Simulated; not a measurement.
# Sr2Be2B2O6, r2SCAN: a self-consistent calculation at fixed positions

Program: an electronic-structure code (development build), plane waves with its own PAW datasets. The cell is a known structure type with other elements put in, at an estimated volume. It was generated, and needn't be a real material.

## Input

Lengths are in Å, energies in eV and positions fractional. Keys for the starting density, mixing and convergence are left out.

```yaml
crystal:
  lattice:
    - [5.252567, 0.0, 0.0]
    - [2.577902, 4.654482, 0.0]
    - [2.066929, 1.693788, 6.135624]
  atoms:
    - { symbol: Sr, position: [0.7419, 0.1288, 0.1632] }
    - { symbol: Sr, position: [0.2581, 0.8712, 0.8368] }
    - { symbol: Be, position: [0.3572, 0.7275, 0.3424] }
    - { symbol: Be, position: [0.6428, 0.2725, 0.6576] }
    - { symbol: B, position: [0.0705, 0.403, 0.2692] }
    - { symbol: B, position: [0.9295, 0.597, 0.7308] }
    - { symbol: O, position: [0.1246, 0.688, 0.20826] }
    - { symbol: O, position: [0.8754, 0.312, 0.79174] }
    - { symbol: O, position: [0.3294, 0.0983, 0.2598] }
    - { symbol: O, position: [0.6706, 0.9017, 0.7402] }
    - { symbol: O, position: [0.2565, 0.5768, 0.66029] }
    - { symbol: O, position: [0.7435, 0.4232, 0.33971] }
kpoints:
  mp_grid: { grid: [4, 4, 3], shift: [0.5, 0.0, 0.5] }
magnetization:
  spin_polarized: false
scf:
  occupations: { method: gaussian, width: 0.0944 }
  lower_state_search: "off"
hamiltonian:
  pseudopotentials: { kind: paw }
  xc: r2scan
basis:
  ecutwfc: 500
```

## Result

- Free energy: -11028.3930 eV per cell, -919.0327 eV per atom (its zero depends on the PAW datasets)
- Energy extrapolated to zero smearing: -11028.3821 eV per cell
- Valence electrons: 66
- k-points at the start of the run: 24
- Spin: not polarised

Electrons near each atom are the smooth valence density's integral over a sphere (radii in Å: Sr 1.40, Be 1.31, B 1.15, O 0.95). The spheres may overlap, only waves up to 11 Å⁻¹ are summed, and the values aren't ionic charges.

| Atom | Electrons |
|---|---|
| Sr 1 | 8.42 |
| Sr 2 | 8.42 |
| Be 3 | 2.28 |
| Be 4 | 2.28 |
| B 5 | 3.47 |
| B 6 | 3.47 |
| O 7 | 5.83 |
| O 8 | 5.83 |
| O 9 | 5.82 |
| O 10 | 5.82 |
| O 11 | 5.77 |
| O 12 | 5.77 |

Long-wave Fourier components of the smooth valence density, as its integral over the cell times exp(-iG·r), in electrons:

| h k l | d, Å | Re | Im |
|---|---|---|---|
| 0 0 1 | 6.136 | 2.55 | 0.00 |
| 1 0 0 | 4.537 | 3.71 | 0.00 |
| 0 1 0 | 4.487 | 1.02 | 0.00 |
| 1 1 1 | 4.347 | 6.70 | 0.00 |
| 0 1 1 | 4.192 | -1.02 | 0.00 |
| 1 1 0 | 4.184 | 6.53 | 0.00 |
| 1 0 1 | 3.961 | 3.24 | 0.00 |
| 1 0 -1 | 3.399 | 2.05 | 0.00 |
| 0 1 -1 | 3.235 | 14.5 | 0.00 |
| 1 1 2 | 3.133 | 20.9 | 0.00 |
| 0 0 2 | 3.068 | -27.9 | 0.00 |
| 1 1 -1 | 2.956 | -0.62 | 0.00 |
| 0 1 2 | 2.920 | -0.12 | 0.00 |
| 1 0 2 | 2.752 | -3.89 | 0.00 |

This state isn't known to be the ground state.
